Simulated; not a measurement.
# H2Pd2, r2SCAN: a self-consistent calculation at fixed positions

Program: an electronic-structure code (development build), plane waves with its own PAW datasets. The cell is strained, with displaced atoms. It was generated, and needn't be a real material.

## Input

Lengths are in Å, energies in eV and positions fractional. Keys for the starting density, mixing and convergence are left out.

```yaml
crystal:
  lattice:
    - [-1.989225, 0.043464, 1.94503]
    - [2.02533, -0.077219, 1.981135]
    - [-0.120683, 4.143165, -0.033755]
  atoms:
    - { symbol: H, position: [0.019866, 0.973117, 0.985077] }
    - { symbol: H, position: [0.503929, 0.523455, 0.526463] }
    - { symbol: Pd, position: [0.949753, 0.05231, 0.509281] }
    - { symbol: Pd, position: [0.448419, 0.486701, 0.004571] }
kpoints:
  mp_grid: { grid: [6, 6, 4], shift: [0.0, 0.0, 0.5] }
magnetization:
  spin_polarized: false
scf:
  occupations: { method: fermi_dirac }
  lower_state_search: "off"
hamiltonian:
  pseudopotentials: { kind: paw }
  xc: r2scan
basis:
  ecutwfc: 500
```

## Result

- Free energy: -14003.4385 eV per cell, -3500.8596 eV per atom (its zero depends on the PAW datasets)
- Energy extrapolated to zero smearing: -14003.4210 eV per cell
- Valence electrons: 38
- k-points at the start of the run: 72
- Spin: not polarised

Electrons near each atom are the smooth valence density's integral over a sphere (radii in Å: H 0.66, Pd 1.40). The spheres may overlap, only waves up to 11 Å⁻¹ are summed, and the values aren't ionic charges.

| Atom | Electrons |
|---|---|
| H 1 | 0.65 |
| H 2 | 0.65 |
| Pd 3 | 17.57 |
| Pd 4 | 17.58 |

Long-wave Fourier components of the smooth valence density, as the integral over the cell of the density times exp(-iG·r), in electrons:

| h k l | d, Å | Re | Im |
|---|---|---|---|
| 0 0 1 | 4.137 | 0.03 | 0.62 |
| 0 1 0 | 2.829 | -0.56 | -4.34 |
| 1 0 0 | 2.780 | 0.03 | -0.15 |
| 0 1 -1 | 2.396 | -17.5 | 1.52 |
| 1 0 1 | 2.340 | -16.7 | -5.15 |
| 0 1 1 | 2.280 | -16.2 | 2.85 |
| 1 0 -1 | 2.277 | -15.7 | -6.38 |
| 0 0 2 | 2.069 | 16.3 | -1.41 |
| 1 -1 0 | 2.004 | 14.0 | 6.18 |
| 1 1 0 | 1.963 | 14.6 | 2.71 |
| 1 -1 1 | 1.847 | 0.93 | -2.28 |
| 1 1 -1 | 1.784 | -0.57 | 2.29 |
| 1 -1 -1 | 1.764 | 1.20 | -2.50 |
| 1 1 1 | 1.762 | -0.40 | 2.80 |

This state isn't known to be the ground state.
